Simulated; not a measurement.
# Si2Se2Zr2, PBE: a self-consistent calculation at fixed positions

Program: an electronic-structure code (development build), plane waves with its own PAW datasets. The cell matches entry 9008350 of the Crystallography Open Database, at 1.022 times its volume per atom.

## Input

Lengths are in Å, energies in eV and positions fractional. Keys for the starting density, mixing and convergence are left out.

```yaml
crystal:
  lattice:
    - [3.650468, 0.0, 0.0]
    - [0.0, 3.650468, 0.0]
    - [0.0, 0.0, 8.421057]
  atoms:
    - { symbol: Si, position: [0.0, 0.0, 0.0] }
    - { symbol: Si, position: [0.5, 0.5, 0.0] }
    - { symbol: Se, position: [0.5, 0.0, 0.6219] }
    - { symbol: Se, position: [0.0, 0.5, 0.3781] }
    - { symbol: Zr, position: [0.5, 0.0, 0.2574] }
    - { symbol: Zr, position: [0.0, 0.5, 0.7426] }
kpoints:
  mp_grid: { grid: [5, 5, 2], shift: [0.5, 0.5, 0.0] }
magnetization:
  spin_polarized: false
scf:
  occupations: { method: fermi_dirac }
  lower_state_search: "off"
hamiltonian:
  pseudopotentials: { kind: paw }
  xc: pbe
basis:
  ecutwfc: 420
```

## Result

- Free energy: -20583.9893 eV per cell, -3430.6649 eV per atom (its zero depends on the PAW datasets)
- Energy extrapolated to zero smearing: -20583.9611 eV per cell
- Valence electrons: 64
- k-points at the start of the run: 12
- Spin: not polarised

Electrons near each atom are the smooth valence density's integral over a sphere (radii in Å: Si 1.40, Se 1.40, Zr 1.40). The spheres may overlap, only waves up to 11 Å⁻¹ are summed, and the values aren't ionic charges.

| Atom | Electrons |
|---|---|
| Si 1 | 3.48 |
| Si 2 | 3.48 |
| Se 3 | 15.17 |
| Se 4 | 15.17 |
| Zr 5 | 10.05 |
| Zr 6 | 10.05 |

Long-wave Fourier components of the smooth valence density, as its integral over the cell times exp(-iG·r), in electrons:

| h k l | d, Å | Re | Im |
|---|---|---|---|
| 0 0 1 | 8.421 | -15.9 | 0.00 |
| 0 0 2 | 4.210 | -10.9 | 0.00 |
| 0 1 1 | 3.349 | 0.00 | 2.88 |
| 0 1 -1 | 3.349 | 0.00 | -2.88 |
| 1 0 1 | 3.349 | 0.00 | -2.88 |
| 1 0 -1 | 3.349 | 0.00 | 2.88 |
| 0 0 3 | 2.807 | 16.8 | 0.00 |
| 0 1 2 | 2.758 | 0.00 | -19.7 |
| 0 1 -2 | 2.758 | 0.00 | 19.7 |
| 1 0 2 | 2.758 | 0.00 | 19.7 |
| 1 0 -2 | 2.758 | 0.00 | -19.7 |
| 1 1 0 | 2.581 | -28.0 | 0.00 |
| 1 -1 0 | 2.581 | -28.0 | 0.00 |
| 1 1 1 | 2.468 | 15.0 | 0.00 |

This state isn't known to be the ground state.
